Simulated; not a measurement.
# ReO6MgSr2, PBE: a self-consistent calculation at fixed positions

Program: an electronic-structure code (development build), plane waves with its own PAW datasets. The cell is strained, with displaced atoms. It was generated, and needn't be a real material.

## Input

Lengths are in Å, energies in eV and positions fractional. Keys for the starting density, mixing and convergence are left out.

```yaml
crystal:
  lattice:
    - [-0.016425, 5.380453, -0.009263]
    - [5.372139, -0.016425, 0.016635]
    - [2.666027, 2.688601, -3.799756]
  atoms:
    - { symbol: Re, position: [0.011928, 0.988687, 0.988884] }
    - { symbol: O, position: [0.238831, 0.260411, 0.966614] }
    - { symbol: O, position: [0.261625, 0.778984, 0.954456] }
    - { symbol: O, position: [0.758537, 0.770856, 0.01044] }
    - { symbol: O, position: [0.717406, 0.211244, 0.028653] }
    - { symbol: Mg, position: [0.503885, 0.498364, 0.970644] }
    - { symbol: O, position: [0.26971, 0.293491, 0.470131] }
    - { symbol: O, position: [0.755379, 0.758839, 0.505354] }
    - { symbol: Sr, position: [0.744388, 0.209387, 0.495926] }
    - { symbol: Sr, position: [0.237168, 0.759723, 0.529308] }
kpoints:
  mp_grid: { grid: [4, 4, 5], shift: [0.5, 0.5, 0.5] }
magnetization:
  spin_polarized: false
scf:
  occupations: { method: fermi_dirac }
  lower_state_search: "off"
hamiltonian:
  pseudopotentials: { kind: paw }
  xc: pbe
basis:
  ecutwfc: 420
```

## Result

- Free energy: -23291.8721 eV per cell, -2329.1872 eV per atom (its zero depends on the PAW datasets)
- Energy extrapolated to zero smearing: -23291.8104 eV per cell
- Valence electrons: 81
- k-points at the start of the run: 40
- Spin: not polarised

Electrons near each atom are the smooth valence density's integral over a sphere (radii in Å: Re 1.40, O 0.95, Mg 1.40, Sr 1.40). The spheres may overlap, only waves up to 11 Å⁻¹ are summed, and the values aren't ionic charges.

| Atom | Electrons |
|---|---|
| Re 1 | 15.68 |
| O 2 | 5.88 |
| O 3 | 5.93 |
| O 4 | 5.93 |
| O 5 | 5.80 |
| Mg 6 | 10.86 |
| O 7 | 5.76 |
| O 8 | 5.84 |
| Sr 9 | 8.19 |
| Sr 10 | 8.20 |

Long-wave Fourier components of the smooth valence density, as its integral over the cell times exp(-iG·r), in electrons:

| h k l | d, Å | Re | Im |
|---|---|---|---|
| 0 1 0 | 4.401 | 6.08 | 0.96 |
| 1 0 1 | 4.400 | 6.14 | -1.03 |
| 1 0 0 | 4.386 | 1.50 | -0.60 |
| 0 1 1 | 4.375 | 0.69 | -0.34 |
| 1 -1 0 | 3.813 | 16.0 | 0.34 |
| 0 0 1 | 3.803 | 15.5 | 3.55 |
| 1 1 1 | 3.790 | 16.3 | 1.12 |
| 1 -1 1 | 2.702 | 13.9 | -1.08 |
| 2 0 1 | 2.690 | 14.0 | -2.31 |
| 1 1 0 | 2.687 | 13.3 | 4.66 |
| 0 2 1 | 2.686 | 12.7 | 1.74 |
| 1 -1 -1 | 2.684 | 12.9 | -2.36 |
| 1 1 2 | 2.682 | 13.0 | 5.32 |
| 2 -1 1 | 2.303 | -0.37 | -1.75 |

This state isn't known to be the ground state.
